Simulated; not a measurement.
# F3Mo, a composed functional: a self-consistent calculation at fixed positions

Program: an electronic-structure code (development build), plane waves with its own PAW datasets. The cell is strained, with displaced atoms. It was generated, and needn't be a real material.

## Input

Lengths are in Å, energies in eV and positions fractional. Keys for the starting density, mixing and convergence are left out.

```yaml
crystal:
  lattice:
    - [3.927914, -0.002349, -0.00517]
    - [-0.002349, 3.943913, -0.016844]
    - [-0.00517, -0.016844, 3.91224]
  atoms:
    - { symbol: F, position: [0.501061, 0.003384, 0.004891] }
    - { symbol: F, position: [0.001839, 0.490455, 0.037002] }
    - { symbol: F, position: [0.002361, 0.981274, 0.513157] }
    - { symbol: Mo, position: [0.007402, 0.984726, 0.013929], spin: 2.0 }
kpoints:
  mp_grid: { grid: [3, 3, 3], shift: [0, 0, 0] }
magnetization:
  spin_polarized: true
scf:
  occupations: { method: fermi_dirac }
hamiltonian:
  pseudopotentials: { kind: paw }
  xc: { preset: r2scan0, exx: 0.18 }
basis:
  ecutwfc: 500
```

## Result

The hybrid ran on the mesh above. Its free energy and density were then corrected to a 5×5×5 mesh, by adding the change that an r2SCAN run showed between the two meshes.

- Free energy: -7396.6798 eV per cell, -1849.1699 eV per atom (its zero depends on the PAW datasets)
- Valence electrons: 35
- k-points at the start of the run: 14
- Spin: collinear
- Total spin moment of the cell: about 3.0 μB

Electrons near each atom are the smooth valence density's integral over a sphere (radii in Å: F 0.96, Mo 1.40). The spheres may overlap, only waves up to 11 Å⁻¹ are summed, and the values aren't ionic charges. The spin moments are the program's own, from other spheres that don't overlap.

| Atom | Electrons | Spin moment, μB |
|---|---|---|
| F 1 | 6.87 | 0.09 |
| F 2 | 6.86 | 0.09 |
| F 3 | 6.88 | 0.09 |
| Mo 4 | 13.20 | 1.59 |

Long-wave Fourier components of the smooth valence density, as the integral over the cell of the density times exp(-iG·r), in electrons:

| h k l | d, Å | Re | Im |
|---|---|---|---|
| 0 1 0 | 3.944 | 15.5 | 1.12 |
| 1 0 0 | 3.928 | 15.5 | -0.56 |
| 0 0 1 | 3.912 | 15.3 | -1.92 |
| 0 1 -1 | 2.789 | 2.01 | -1.24 |
| 1 -1 0 | 2.785 | 1.69 | -1.41 |
| 1 1 0 | 2.781 | 1.76 | 0.79 |
| 1 0 -1 | 2.776 | 1.66 | 0.96 |
| 1 0 1 | 2.768 | 1.57 | -1.51 |
| 0 1 1 | 2.766 | 1.83 | 0.52 |
| 1 1 -1 | 2.275 | -7.93 | -1.36 |
| 1 -1 1 | 2.273 | -7.96 | 1.14 |
| 1 -1 -1 | 2.264 | -8.05 | -1.02 |
| 1 1 1 | 2.258 | -8.02 | 0.80 |
| 0 2 0 | 1.972 | 16.0 | 2.06 |

This state isn't known to be the ground state. The atoms' spin moments are those before the correction to the finer mesh.
